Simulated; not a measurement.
# Rh9I3, PBE with spin-orbit coupling: a self-consistent calculation at fixed positions

Program: an electronic-structure code (development build), plane waves with its own PAW datasets. The cell is a known structure type with other elements put in, at an estimated volume. It was generated, and needn't be a real material.

## Input

Lengths are in Å, energies in eV and positions fractional. Keys for the starting density, mixing and convergence are left out.

```yaml
crystal:
  lattice:
    - [2.820108, 4.884568, 0.0]
    - [-2.820108, 4.884568, 0.0]
    - [-2.820108, 1.628186, 9.340349]
  atoms:
    - { symbol: Rh, position: [0.5831, 0.8338, 0.2487] }
    - { symbol: Rh, position: [0.5831, 0.3344, 0.2487] }
    - { symbol: Rh, position: [0.0825, 0.3344, 0.2487] }
    - { symbol: Rh, position: [0.4169, 0.1662, 0.7513] }
    - { symbol: Rh, position: [0.9175, 0.6656, 0.7513] }
    - { symbol: Rh, position: [0.4169, 0.6656, 0.7513] }
    - { symbol: I, position: [0.1414, 0.7172, 0.4242] }
    - { symbol: I, position: [0.8586, 0.2828, 0.5758] }
    - { symbol: Rh, position: [0.5, 0.0, 0.5] }
    - { symbol: Rh, position: [0.3336, 0.3328, 0.0008] }
    - { symbol: Rh, position: [0.6664, 0.6672, 0.9992] }
    - { symbol: I, position: [0.0, 0.0, 0.0] }
kpoints:
  mp_grid: { grid: [4, 4, 2], shift: [0.0, 0.0, 0.5] }
magnetization:
  noncollinear: true
  spin_orbit: true
scf:
  occupations: { method: fermi_dirac }
hamiltonian:
  pseudopotentials: { kind: paw_fr }
  xc: pbe
basis:
  ecutwfc: 420
```

## Result

- Free energy: -80179.9418 eV per cell, -6681.6618 eV per atom (its zero depends on the PAW datasets)
- Energy extrapolated to zero smearing: -80179.5081 eV per cell
- Valence electrons: 204
- k-points at the start of the run: 10
- Spin: spinor wavefunctions, with every site's spin moment under 0.01 μB

Electrons near each atom are the smooth valence density's integral over a sphere (radii in Å: Rh 1.40, I 1.40). The spheres may overlap, only waves up to 11 Å⁻¹ are summed, and the values aren't ionic charges.

| Atom | Electrons |
|---|---|
| Rh 1 | 15.92 |
| Rh 2 | 15.92 |
| Rh 3 | 15.92 |
| Rh 4 | 15.92 |
| Rh 5 | 15.92 |
| Rh 6 | 15.92 |
| I 7 | 14.88 |
| I 8 | 14.88 |
| Rh 9 | 15.91 |
| Rh 10 | 15.86 |
| Rh 11 | 15.86 |
| I 12 | 14.86 |

Long-wave Fourier components of the smooth valence density, as its integral over the cell times exp(-iG·r), in electrons:

| h k l | d, Å | Re | Im |
|---|---|---|---|
| 0 0 1 | 9.340 | 4.60 | 0.00 |
| 1 1 0 | 4.812 | -21.8 | 0.00 |
| 0 1 1 | 4.812 | -21.8 | 0.00 |
| 1 0 0 | 4.812 | -21.8 | 0.00 |
| 0 0 2 | 4.670 | -12.8 | 0.00 |
| 1 1 1 | 4.612 | -6.05 | 0.00 |
| 0 1 0 | 4.612 | -6.05 | 0.00 |
| 1 0 -1 | 4.612 | -6.05 | 0.00 |
| 1 1 -1 | 4.007 | 2.40 | 0.00 |
| 0 1 2 | 4.007 | 2.40 | 0.00 |
| 1 0 1 | 4.007 | 2.40 | 0.00 |
| 1 1 2 | 3.682 | 2.07 | 0.00 |
| 0 1 -1 | 3.682 | 2.07 | 0.00 |
| 1 0 -2 | 3.682 | 2.07 | 0.00 |

This state isn't known to be the ground state.
